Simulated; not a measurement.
# Li4Zn2Sn2Se8, a composed functional: a self-consistent calculation at fixed positions

Program: an electronic-structure code (development build), plane waves with its own PAW datasets. The cell matches entry 7035178 of the Crystallography Open Database, at 0.985 times its volume per atom.

## Input

Lengths are in Å, energies in eV and positions fractional. Keys for the starting density, mixing and convergence are left out.

```yaml
crystal:
  lattice:
    - [6.65119808, 0.0, 0.0]
    - [0.0, 6.99496138, 0.0]
    - [-0.00722351, 0.0, 8.28156147]
  atoms:
    - { symbol: Li, position: [0.375, 0.159, 0.358] }
    - { symbol: Li, position: [0.875, 0.841, 0.858] }
    - { symbol: Li, position: [0.371, 0.6693, 0.092] }
    - { symbol: Li, position: [0.871, 0.3307, 0.592] }
    - { symbol: Zn, position: [0.36664, 0.67509, 0.61002] }
    - { symbol: Zn, position: [0.86664, 0.32491, 0.11002] }
    - { symbol: Sn, position: [0.86643, 0.82667, 0.35889] }
    - { symbol: Sn, position: [0.36643, 0.17333, 0.85889] }
    - { symbol: Se, position: [0.48956, 0.8181, 0.36109] }
    - { symbol: Se, position: [0.98956, 0.1819, 0.86109] }
    - { symbol: Se, position: [0.48933, 0.343, 0.61073] }
    - { symbol: Se, position: [0.98933, 0.657, 0.11073] }
    - { symbol: Se, position: [0.48955, 0.83501, 0.8544] }
    - { symbol: Se, position: [0.98955, 0.16499, 0.3544] }
    - { symbol: Se, position: [0.997, 0.67102, 0.60871] }
    - { symbol: Se, position: [0.497, 0.32898, 0.10871] }
kpoints:
  mp_grid: { grid: [3, 3, 2], shift: [0.5, 0.0, 0.5] }
magnetization:
  spin_polarized: false
scf:
  occupations: { method: fermi_dirac, width: 0.0145 }
  lower_state_search: "off"
hamiltonian:
  pseudopotentials: { kind: paw }
  xc:
    exchange: { pbe: { weight: 1.0, kappa: 1.127, mu: 0.2501 } }
    correlation: lyp
basis:
  ecutwfc: 420
```

## Result

- Free energy: -63524.7174 eV per cell, -3970.2948 eV per atom (its zero depends on the PAW datasets)
- Energy extrapolated to zero smearing: -63524.7174 eV per cell
- Valence electrons: 192
- k-points at the start of the run: 6
- Spin: not polarised

Electrons near each atom are the smooth valence density's integral over a sphere (radii in Å: Li 1.40, Zn 1.40, Sn 1.40, Se 1.40). The spheres may overlap, only waves up to 11 Å⁻¹ are summed, and the values aren't ionic charges.

| Atom | Electrons |
|---|---|
| Li 1 | 2.81 |
| Li 2 | 2.81 |
| Li 3 | 2.86 |
| Li 4 | 2.86 |
| Zn 5 | 11.35 |
| Zn 6 | 11.35 |
| Sn 7 | 12.39 |
| Sn 8 | 12.39 |
| Se 9 | 15.16 |
| Se 10 | 15.16 |
| Se 11 | 15.14 |
| Se 12 | 15.14 |
| Se 13 | 15.16 |
| Se 14 | 15.16 |
| Se 15 | 15.16 |
| Se 16 | 15.16 |

Long-wave Fourier components of the smooth valence density, as the integral over the cell of the density times exp(-iG·r), in electrons:

| h k l | d, Å | Re | Im |
|---|---|---|---|
| 0 1 0 | 6.995 | -1.39 | 0.00 |
| 0 1 1 | 5.344 | 2.65 | -23.7 |
| 0 1 -1 | 5.344 | -2.65 | -23.7 |
| 1 0 -1 | 5.188 | -17.8 | 18.6 |
| 1 0 1 | 5.184 | 20.3 | -15.2 |
| 1 1 0 | 4.820 | 0.52 | -0.86 |
| 1 -1 0 | 4.820 | -0.52 | 0.86 |
| 1 1 -1 | 4.167 | -9.15 | -6.38 |
| 1 -1 -1 | 4.167 | -9.15 | -6.38 |
| 1 1 1 | 4.165 | -8.17 | -9.20 |
| 1 -1 1 | 4.165 | -8.17 | -9.20 |
| 0 0 2 | 4.141 | -0.81 | 0.51 |
| 0 1 2 | 3.563 | -14.1 | 66.8 |
| 0 1 -2 | 3.563 | -14.1 | -66.8 |

This state isn't known to be the ground state.
